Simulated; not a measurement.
# I4Zn2, r2SCAN: a self-consistent calculation at fixed positions

Program: an electronic-structure code (development build), plane waves with its own PAW datasets. The cell is a known structure type with other elements put in, then strained and with its atoms displaced. It was generated, and needn't be a real material.

## Input

Lengths are in Å, energies in eV and positions fractional. Keys for the starting density, mixing and convergence are left out.

```yaml
crystal:
  lattice:
    - [-0.062706, 0.007301, 6.271427]
    - [6.068116, -0.002485, -0.062602]
    - [3.063078, 5.858128, -3.16017]
  atoms:
    - { symbol: I, position: [0.099772, 0.07542, 0.246029] }
    - { symbol: I, position: [0.936008, 0.87557, 0.790035] }
    - { symbol: I, position: [0.313347, 0.305089, 0.755714] }
    - { symbol: I, position: [0.615845, 0.654521, 0.236857] }
    - { symbol: Zn, position: [0.26621, 0.024685, 0.026344] }
    - { symbol: Zn, position: [0.766397, 0.000412, 0.040498] }
kpoints:
  mp_grid: { grid: [3, 4, 3], shift: [0.0, 0.5, 0.5] }
magnetization:
  spin_polarized: false
scf:
  occupations: { method: fermi_dirac }
  lower_state_search: "off"
hamiltonian:
  pseudopotentials: { kind: paw }
  xc: r2scan
basis:
  ecutwfc: 500
```

## Result

- Free energy: -36764.2083 eV per cell, -6127.3681 eV per atom (its zero depends on the PAW datasets)
- Energy extrapolated to zero smearing: -36764.2083 eV per cell
- Valence electrons: 92
- k-points at the start of the run: 18
- Spin: not polarised

Electrons near each atom are the smooth valence density's integral over a sphere (radii in Å: I 1.40, Zn 1.40). The spheres may overlap, only waves up to 11 Å⁻¹ are summed, and the values aren't ionic charges.

| Atom | Electrons |
|---|---|
| I 1 | 15.41 |
| I 2 | 15.20 |
| I 3 | 15.37 |
| I 4 | 15.22 |
| Zn 5 | 12.05 |
| Zn 6 | 11.69 |

Long-wave Fourier components of the smooth valence density, as the integral over the cell of the density times exp(-iG·r), in electrons:

| h k l | d, Å | Re | Im |
|---|---|---|---|
| 0 0 1 | 5.863 | 26.6 | -4.69 |
| 1 0 0 | 5.535 | 8.57 | -6.43 |
| 1 0 -1 | 5.524 | -7.28 | -4.95 |
| 0 1 0 | 5.390 | 30.6 | 0.36 |
| 0 1 1 | 5.387 | 30.8 | -2.75 |
| 1 -1 -1 | 4.405 | -1.02 | -0.23 |
| 1 1 0 | 4.317 | -1.89 | -3.34 |
| 1 -1 0 | 3.526 | 46.0 | -3.89 |
| 1 -1 -2 | 3.518 | -45.7 | -0.39 |
| 1 1 1 | 3.478 | -39.0 | -5.97 |
| 1 1 -1 | 3.474 | 37.8 | 9.49 |
| 1 0 1 | 3.321 | 9.51 | 5.54 |
| 1 0 -2 | 3.314 | -6.44 | -0.39 |
| 0 1 -1 | 3.287 | 11.9 | 4.20 |

This state isn't known to be the ground state.
